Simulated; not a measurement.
# Fe2Cr2S2, a composed functional: a self-consistent calculation at fixed positions

Program: an electronic-structure code (development build), plane waves with its own PAW datasets. The cell is a known structure type with other elements put in, at an estimated volume. It was generated, and needn't be a real material.

## Input

Lengths are in Å, energies in eV and positions fractional. Keys for the starting density, mixing and convergence are left out.

```yaml
crystal:
  lattice:
    - [2.295543, 3.975993, 0.0]
    - [-2.295543, 3.975993, 0.0]
    - [0.0, 0.0, 7.540009]
  atoms:
    - { symbol: Fe, position: [0.0, 0.0, 0.0] }
    - { symbol: Fe, position: [0.0, 0.0, 0.5] }
    - { symbol: Cr, position: [0.6667, 0.6666, 0.25] }
    - { symbol: Cr, position: [0.3334, 0.3333, 0.75] }
    - { symbol: S, position: [0.3333, 0.3334, 0.25] }
    - { symbol: S, position: [0.6666, 0.6667, 0.75] }
kpoints:
  mp_grid: { grid: [5, 5, 3], shift: [0.0, 0.0, 0.0] }
magnetization:
  spin_polarized: false
scf:
  occupations: { method: fermi_dirac }
  lower_state_search: "off"
hamiltonian:
  pseudopotentials: { kind: paw }
  xc: { exchange: r2scan, correlation: pbesol }
basis:
  ecutwfc: 500
```

## Result

- Free energy: -17554.4931 eV per cell, -2925.7488 eV per atom (its zero depends on the PAW datasets)
- Energy extrapolated to zero smearing: -17554.1462 eV per cell
- Valence electrons: 72
- k-points at the start of the run: 18
- Spin: not polarised

Electrons near each atom are the smooth valence density's integral over a sphere (radii in Å: Fe 1.40, Cr 1.40, S 1.32). The spheres may overlap, only waves up to 11 Å⁻¹ are summed, and the values aren't ionic charges.

| Atom | Electrons |
|---|---|
| Fe 1 | 14.83 |
| Fe 2 | 14.83 |
| Cr 3 | 12.73 |
| Cr 4 | 12.73 |
| S 5 | 5.14 |
| S 6 | 5.14 |

Long-wave Fourier components of the smooth valence density, as its integral over the cell times exp(-iG·r), in electrons:

| h k l | d, Å | Re | Im |
|---|---|---|---|
| 0 1 0 | 3.976 | 11.3 | 0.00 |
| 1 0 0 | 3.976 | 11.3 | 0.00 |
| 1 1 0 | 3.976 | 11.3 | 0.00 |
| 0 0 2 | 3.770 | -2.86 | 0.00 |
| 0 1 1 | 3.517 | 12.0 | 0.01 |
| 0 1 -1 | 3.517 | -12.0 | -0.01 |
| 1 0 1 | 3.517 | 12.0 | -0.01 |
| 1 0 -1 | 3.517 | -12.0 | 0.01 |
| 1 1 1 | 3.517 | -12.0 | 0.00 |
| 1 1 -1 | 3.517 | 12.0 | 0.00 |
| 0 1 2 | 2.736 | 32.5 | 0.00 |
| 0 1 -2 | 2.736 | 32.5 | 0.00 |
| 1 0 2 | 2.736 | 32.5 | 0.00 |
| 1 0 -2 | 2.736 | 32.5 | 0.00 |

This state isn't known to be the ground state.
